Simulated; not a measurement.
# Cu2FeSnS4, r2SCAN: a self-consistent calculation at fixed positions

Program: an electronic-structure code (development build), plane waves with its own PAW datasets. The cell is a slab in vacuum. It was generated, and needn't be a real material.

## Input

Lengths are in Å, energies in eV and positions fractional. Keys for the starting density, mixing and convergence are left out.

```yaml
crystal:
  lattice:
    - [6.748554, 0.0, 0.0]
    - [0.188496, -7.880531, 0.0]
    - [0.0, 0.0, 18.06641852]
  atoms:
    - { symbol: Cu, position: [0.290003, 0.95189, 0.52827382] }
    - { symbol: Cu, position: [0.279901, 0.443156, 0.52430899] }
    - { symbol: Fe, position: [0.790897, 0.694959, 0.52951383] }
    - { symbol: Sn, position: [0.776721, 0.172689, 0.51431828] }
    - { symbol: S, position: [0.640702, 0.448769, 0.47257737] }
    - { symbol: S, position: [0.124082, 0.673887, 0.49235298] }
    - { symbol: S, position: [0.589104, 0.914334, 0.47259942] }
    - { symbol: S, position: [0.142331, 0.171182, 0.47048617] }
kpoints:
  mp_grid: { grid: [3, 3, 1], shift: [0.5, 0.5, 0.0] }
magnetization:
  spin_polarized: false
scf:
  occupations: { method: methfessel_paxton, width: 0.0107 }
  lower_state_search: "off"
hamiltonian:
  pseudopotentials: { kind: paw }
  xc: r2scan
efield:
  axis: 3
  dipole_correction: true
  amplitude: 0.2
basis:
  ecutwfc: 500
```

## Result

- Free energy: -27406.5119 eV per cell, -3425.8140 eV per atom (its zero depends on the PAW datasets)
- Energy extrapolated to zero smearing: -27406.5119 eV per cell
- Valence electrons: 92
- k-points at the start of the run: 5
- Spin: not polarised

Electrons near each atom are the smooth valence density's integral over a sphere (radii in Å: Cu 1.40, Fe 1.40, Sn 1.40, S 1.32). The spheres may overlap, only waves up to 11 Å⁻¹ are summed, and the values aren't ionic charges.

| Atom | Electrons |
|---|---|
| Cu 1 | 18.42 |
| Cu 2 | 18.32 |
| Fe 3 | 15.18 |
| Sn 4 | 12.11 |
| S 5 | 5.21 |
| S 6 | 5.30 |
| S 7 | 5.25 |
| S 8 | 5.23 |

Long-wave Fourier components of the smooth valence density, as the integral over the cell of the density times exp(-iG·r), in electrons:

| h k l | d, Å | Re | Im |
|---|---|---|---|
| 0 0 1 | 18.066 | -89.6 | 6.77 |
| 0 0 2 | 9.033 | 82.6 | -13.2 |
| 0 1 0 | 7.880 | 0.60 | 3.25 |
| 0 1 1 | 7.223 | -2.54 | -3.32 |
| 0 1 -1 | 7.223 | 1.48 | -2.92 |
| 1 0 0 | 6.747 | -2.58 | -9.65 |
| 1 0 1 | 6.320 | 4.74 | 9.60 |
| 1 0 -1 | 6.320 | 0.25 | 9.43 |
| 0 0 3 | 6.022 | -72.2 | 19.2 |
| 0 1 2 | 5.938 | 4.12 | 3.10 |
| 0 1 -2 | 5.938 | -3.46 | 2.35 |
| 1 0 2 | 5.405 | -6.65 | -9.21 |
| 1 0 -2 | 5.405 | 2.13 | -9.04 |
| 1 1 0 | 5.187 | -6.46 | -0.13 |

This state isn't known to be the ground state. Spin polarisation was switched off, and a magnetic state may lie much lower.
